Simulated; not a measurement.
# Sm2In4, PBE +U: a self-consistent calculation at fixed positions

Program: an electronic-structure code (development build), plane waves with its own PAW datasets. The cell is a known structure type with other elements put in, at an estimated volume. It was generated, and needn't be a real material.

## Input

Lengths are in Å, energies in eV and positions fractional. Keys for the starting density, mixing and convergence are left out.

```yaml
crystal:
  lattice:
    - [4.92686577, 0.0, 3.24560357]
    - [0.0, 4.92686577, 0.0]
    - [4.92686577, 0.0, -3.24560357]
  atoms:
    - { symbol: Sm, position: [0.0, 0.0, 0.0] }
    - { symbol: Sm, position: [0.5, 0.0, 0.5] }
    - { symbol: In, position: [0.25, 0.5, 0.75] }
    - { symbol: In, position: [0.75, 0.5, 0.25] }
    - { symbol: In, position: [0.0, 0.0, 0.5] }
    - { symbol: In, position: [0.5, 0.0, 0.0] }
kpoints:
  mp_grid: { grid: [4, 4, 4], shift: [0.5, 0.5, 0.5] }
magnetization:
  spin_polarized: true
scf:
  occupations: { method: fermi_dirac }
hamiltonian:
  pseudopotentials: { kind: paw }
  xc: pbe
  hubbard:
    projectors: all-electron-ortho-atomic
    sites: [{ species: Sm, l: f, u_eff: 7.47 }]
basis:
  ecutwfc: 420
```

## Result

- Free energy: -38876.4798 eV per cell, -6479.4133 eV per atom (its zero depends on the PAW datasets)
- Energy extrapolated to zero smearing: -38876.4315 eV per cell
- Valence electrons: 84
- k-points at the start of the run: 32 (the crystal's symmetry wasn't imposed)
- Spin: collinear
- Total spin moment of the cell: about 0.0 μB

Electrons near each atom are the smooth valence density's integral over a sphere (radii in Å: Sm 1.40, In 1.40). The spheres may overlap, only waves up to 11 Å⁻¹ are summed, and the values aren't ionic charges. The spin moments are the program's own, from other spheres that don't overlap.

| Atom | Electrons | Spin moment, μB |
|---|---|---|
| Sm 1 | 14.19 | -5.86 |
| Sm 2 | 14.19 | 5.86 |
| In 3 | 11.59 | 0.00 |
| In 4 | 11.59 | 0.00 |
| In 5 | 11.58 | 0.00 |
| In 6 | 11.58 | 0.00 |

Long-wave Fourier components of the smooth valence density, as its integral over the cell times exp(-iG·r), in electrons:

| h k l | d, Å | Re | Im |
|---|---|---|---|
| 1 0 1 | 4.927 | 24.9 | 0.00 |
| 0 1 0 | 4.927 | 24.8 | 0.00 |
| 1 1 1 | 3.484 | -13.9 | 0.00 |
| 1 -1 1 | 3.484 | -13.9 | 0.00 |
| 1 0 -1 | 3.246 | -13.3 | 0.00 |
| 0 0 2 | 2.710 | 15.8 | 0.00 |
| 1 1 -1 | 2.710 | 15.8 | 0.00 |
| 1 -1 -1 | 2.710 | 15.8 | 0.00 |
| 2 0 0 | 2.710 | 15.8 | 0.00 |
| 2 0 2 | 2.463 | 39.0 | 0.00 |
| 0 2 0 | 2.463 | 39.0 | 0.00 |
| 0 1 2 | 2.375 | 37.2 | 0.00 |
| 0 1 -2 | 2.375 | 37.2 | 0.00 |
| 2 1 0 | 2.375 | 37.2 | 0.00 |

This state isn't known to be the ground state. An open f shell has many self-consistent states, and a run often ends in a higher one.
